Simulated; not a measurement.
# I, a composed functional: a self-consistent calculation at fixed positions

Program: an electronic-structure code (development build), plane waves with its own PAW datasets. The system is an isolated atom, molecule or cluster in a periodic box.

## Input

Lengths are in Å, energies in eV and positions fractional. Keys for the starting density, mixing and convergence are left out.

```yaml
crystal:
  lattice:
    - [9.875083, 0.0, 0.0]
    - [0.0, 9.875083, 0.0]
    - [0.0, 0.0, 9.875083]
  atoms:
    - { symbol: I, position: [0.5, 0.5, 0.5], spin: 0.7 }
  symmetry: { detect: false, time_reversal: true }
kpoints:
  mp_grid: { grid: [1, 1, 1], shift: [0, 0, 0] }
magnetization:
  spin_polarized: true
scf:
  occupations: { method: fermi_dirac }
hamiltonian:
  pseudopotentials: { kind: paw }
  xc:
    exchange: pbe
    correlation: pbe
    exx: [{ coeff: 0.18, omega: 0.721 }, { coeff: 0.074 }]
basis:
  ecutwfc: 420
```

## Result

- Free energy: -7514.5768 eV per cell, -7514.5768 eV per atom (its zero depends on the PAW datasets)
- Valence electrons: 17
- Spin: collinear
- Total spin moment of the cell: about 1.0 μB

Electrons near each atom are the smooth valence density's integral over a sphere (radii in Å: I 1.40). The spheres may overlap, only waves up to 11 Å⁻¹ are summed, and the values aren't ionic charges. The spin moments are the program's own, from other spheres that don't overlap.

| Atom | Electrons | Spin moment, μB |
|---|---|---|
| I 1 | 14.88 | 1.00 |

Long-wave Fourier components of the smooth valence density, as its integral over the cell times exp(-iG·r), in electrons:

| h k l | d, Å | Re | Im |
|---|---|---|---|
| 0 0 1 | 9.875 | -16.0 | 0.00 |
| 0 1 0 | 9.875 | -16.0 | 0.00 |
| 1 0 0 | 9.875 | -16.0 | 0.00 |
| 0 1 1 | 6.983 | 15.2 | 0.00 |
| 0 1 -1 | 6.983 | 15.1 | 0.00 |
| 1 0 1 | 6.983 | 15.2 | 0.00 |
| 1 0 -1 | 6.983 | 15.1 | 0.00 |
| 1 1 0 | 6.983 | 15.2 | 0.00 |
| 1 -1 0 | 6.983 | 15.1 | 0.00 |
| 1 1 1 | 5.701 | -14.6 | 0.00 |
| 1 1 -1 | 5.701 | -14.3 | 0.00 |
| 1 -1 1 | 5.701 | -14.3 | 0.00 |
| 1 -1 -1 | 5.701 | -14.3 | 0.00 |
| 0 0 2 | 4.938 | 13.7 | 0.00 |

This state isn't known to be the ground state.
